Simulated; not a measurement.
# Zr2Cl4, PBE: a self-consistent calculation at fixed positions

Program: an electronic-structure code (development build), plane waves with its own PAW datasets. The cell is a known structure type with other elements put in, at an estimated volume. It was generated, and needn't be a real material.

## Input

Lengths are in Å, energies in eV and positions fractional. Keys for the starting density, mixing and convergence are left out.

```yaml
crystal:
  lattice:
    - [0.0, 0.0, 5.501268]
    - [3.369717, -3.369717, 2.750634]
    - [3.369717, 3.369717, -2.750634]
  atoms:
    - { symbol: Zr, position: [0.25, 0.0, 0.0] }
    - { symbol: Zr, position: [0.75, 0.0, 0.0] }
    - { symbol: Cl, position: [0.659, 0.5, 0.818] }
    - { symbol: Cl, position: [0.159, 0.182, 0.5] }
    - { symbol: Cl, position: [0.341, 0.5, 0.182] }
    - { symbol: Cl, position: [0.841, 0.818, 0.5] }
kpoints:
  mp_grid: { grid: [4, 4, 4], shift: [0.0, 0.0, 0.0] }
magnetization:
  spin_polarized: false
scf:
  occupations: { method: fermi_dirac }
  lower_state_search: "off"
hamiltonian:
  pseudopotentials: { kind: paw }
  xc: pbe
basis:
  ecutwfc: 420
```

## Result

- Free energy: -12691.7426 eV per cell, -2115.2904 eV per atom (its zero depends on the PAW datasets)
- Energy extrapolated to zero smearing: -12691.6629 eV per cell
- Valence electrons: 52
- k-points at the start of the run: 13
- Spin: not polarised

Electrons near each atom are the smooth valence density's integral over a sphere (radii in Å: Zr 1.40, Cl 1.28). The spheres may overlap, only waves up to 11 Å⁻¹ are summed, and the values aren't ionic charges.

| Atom | Electrons |
|---|---|
| Zr 1 | 10.03 |
| Zr 2 | 10.03 |
| Cl 3 | 6.23 |
| Cl 4 | 6.23 |
| Cl 5 | 6.23 |
| Cl 6 | 6.23 |

Long-wave Fourier components of the smooth valence density, as its integral over the cell times exp(-iG·r), in electrons:

| h k l | d, Å | Re | Im |
|---|---|---|---|
| 0 0 1 | 4.766 | 11.1 | 0.00 |
| 0 1 0 | 4.766 | 11.1 | 0.00 |
| 0 1 1 | 3.370 | 6.81 | 0.00 |
| 0 1 -1 | 3.370 | 6.81 | 0.00 |
| 2 1 -1 | 2.751 | 2.19 | 0.00 |
| 1 0 -2 | 2.643 | 8.70 | 0.00 |
| 1 1 -2 | 2.643 | -8.70 | 0.00 |
| 1 0 1 | 2.643 | -8.70 | 0.00 |
| 1 1 1 | 2.643 | 8.70 | 0.00 |
| 1 2 0 | 2.643 | -8.70 | 0.00 |
| 1 2 -1 | 2.643 | 8.70 | 0.00 |
| 1 -1 0 | 2.643 | 8.70 | 0.00 |
| 1 -1 -1 | 2.643 | -8.70 | 0.00 |
| 0 0 2 | 2.383 | 10.9 | 0.00 |

This state isn't known to be the ground state.
